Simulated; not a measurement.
# TmS2Rb, r2SCAN: a self-consistent calculation at fixed positions

Program: an electronic-structure code (development build), plane waves with its own PAW datasets. The cell is a known structure type with other elements put in, then strained and with its atoms displaced. It was generated, and needn't be a real material.

## Input

Lengths are in Å, energies in eV and positions fractional. Keys for the starting density, mixing and convergence are left out.

```yaml
crystal:
  lattice:
    - [4.127826, -0.036082, 0.005755]
    - [-2.095161, 3.581149, 0.009491]
    - [-2.063923, 1.231569, 7.481347]
  atoms:
    - { symbol: Tm, position: [0.359889, 0.428735, 0.502838] }
    - { symbol: S, position: [0.23963, 0.778907, 0.711428] }
    - { symbol: S, position: [0.715151, 0.182819, 0.290565] }
    - { symbol: Rb, position: [0.005138, 0.02837, 0.953894] }
kpoints:
  mp_grid: { grid: [5, 5, 3], shift: [0.0, 0.0, 0.5] }
magnetization:
  spin_polarized: false
scf:
  occupations: { method: methfessel_paxton, width: 0.0327 }
  lower_state_search: standard
hamiltonian:
  pseudopotentials: { kind: paw }
  xc: r2scan
basis:
  ecutwfc: 500
```

## Result

- Free energy: -18018.1374 eV per cell, -4504.5344 eV per atom (its zero depends on the PAW datasets)
- Energy extrapolated to zero smearing: -18018.1380 eV per cell
- Valence electrons: 44
- k-points at the start of the run: 38
- Spin: not polarised

Electrons near each atom are the smooth valence density's integral over a sphere (radii in Å: Tm 1.40, S 1.32, Rb 1.40). The spheres may overlap, only waves up to 11 Å⁻¹ are summed, and the values aren't ionic charges.

| Atom | Electrons |
|---|---|
| Tm 1 | 20.76 |
| S 2 | 5.42 |
| S 3 | 5.30 |
| Rb 4 | 7.53 |

Long-wave Fourier components of the smooth valence density, as its integral over the cell times exp(-iG·r), in electrons:

| h k l | d, Å | Re | Im |
|---|---|---|---|
| 0 0 1 | 7.480 | -16.4 | 2.57 |
| 0 0 2 | 3.740 | 15.4 | 2.33 |
| 1 -1 -1 | 3.554 | -10.2 | -8.13 |
| 0 1 0 | 3.515 | -8.33 | -7.97 |
| 1 0 0 | 3.504 | -6.30 | -13.4 |
| 1 -1 0 | 3.426 | 13.6 | 7.63 |
| 0 1 1 | 3.402 | 13.6 | 6.81 |
| 1 0 -1 | 3.374 | 8.90 | 10.7 |
| 1 -1 -2 | 3.030 | 23.3 | 5.56 |
| 1 0 1 | 3.005 | 19.5 | 13.7 |
| 0 1 -1 | 2.998 | 22.3 | 5.74 |
| 1 -1 1 | 2.806 | -8.16 | -4.52 |
| 0 1 2 | 2.800 | -9.36 | -4.53 |
| 1 0 -2 | 2.774 | -3.56 | -13.7 |

This state isn't known to be the ground state.
